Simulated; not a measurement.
# Si4Rh4, r2SCAN: a self-consistent calculation at fixed positions

Program: an electronic-structure code (development build), plane waves with its own PAW datasets. The cell is a known structure type with other elements put in, at an estimated volume. It was generated, and needn't be a real material.

## Input

Lengths are in Å, energies in eV and positions fractional. Keys for the starting density, mixing and convergence are left out.

```yaml
crystal:
  lattice:
    - [4.72589498, 0.0, 0.0]
    - [0.0, 4.72589498, 0.0]
    - [0.0, 0.0, 4.72589498]
  atoms:
    - { symbol: Si, position: [0.84, 0.84, 0.84] }
    - { symbol: Si, position: [0.66, 0.16, 0.34] }
    - { symbol: Si, position: [0.34, 0.66, 0.16] }
    - { symbol: Si, position: [0.16, 0.34, 0.66] }
    - { symbol: Rh, position: [0.14, 0.14, 0.14] }
    - { symbol: Rh, position: [0.36, 0.86, 0.64] }
    - { symbol: Rh, position: [0.64, 0.36, 0.86] }
    - { symbol: Rh, position: [0.86, 0.64, 0.36] }
kpoints:
  mp_grid: { grid: [4, 4, 4], shift: [0.0, 0.0, 0.0] }
magnetization:
  spin_polarized: false
scf:
  occupations: { method: fermi_dirac }
  lower_state_search: "off"
hamiltonian:
  pseudopotentials: { kind: paw }
  xc: r2scan
basis:
  ecutwfc: 500
```

## Result

- Free energy: -28223.7651 eV per cell, -3527.9706 eV per atom (its zero depends on the PAW datasets)
- Energy extrapolated to zero smearing: -28223.7433 eV per cell
- Valence electrons: 84
- k-points at the start of the run: 11
- Spin: not polarised

Electrons near each atom are the smooth valence density's integral over a sphere (radii in Å: Si 1.40, Rh 1.40). The spheres may overlap, only waves up to 11 Å⁻¹ are summed, and the values aren't ionic charges.

| Atom | Electrons |
|---|---|
| Si 1 | 3.71 |
| Si 2 | 3.71 |
| Si 3 | 3.71 |
| Si 4 | 3.71 |
| Rh 5 | 16.67 |
| Rh 6 | 16.67 |
| Rh 7 | 16.67 |
| Rh 8 | 16.67 |

Long-wave Fourier components of the smooth valence density, as its integral over the cell times exp(-iG·r), in electrons:

| h k l | d, Å | Re | Im |
|---|---|---|---|
| 0 1 1 | 3.342 | 0.00 | -20.5 |
| 0 1 -1 | 3.342 | 0.00 | -20.5 |
| 1 0 1 | 3.342 | 0.00 | -20.5 |
| 1 0 -1 | 3.342 | 0.00 | 20.5 |
| 1 1 0 | 3.342 | 0.00 | -20.5 |
| 1 -1 0 | 3.342 | 0.00 | -20.5 |
| 1 1 1 | 2.728 | 10.7 | 16.2 |
| 1 1 -1 | 2.728 | 10.7 | -16.2 |
| 1 -1 1 | 2.728 | 10.7 | -16.2 |
| 1 -1 -1 | 2.728 | 10.7 | 16.2 |
| 0 0 2 | 2.363 | -6.91 | 0.00 |
| 0 2 0 | 2.363 | -6.91 | 0.00 |
| 2 0 0 | 2.363 | -6.91 | 0.00 |
| 0 1 2 | 2.114 | 0.00 | -17.9 |

This state isn't known to be the ground state.
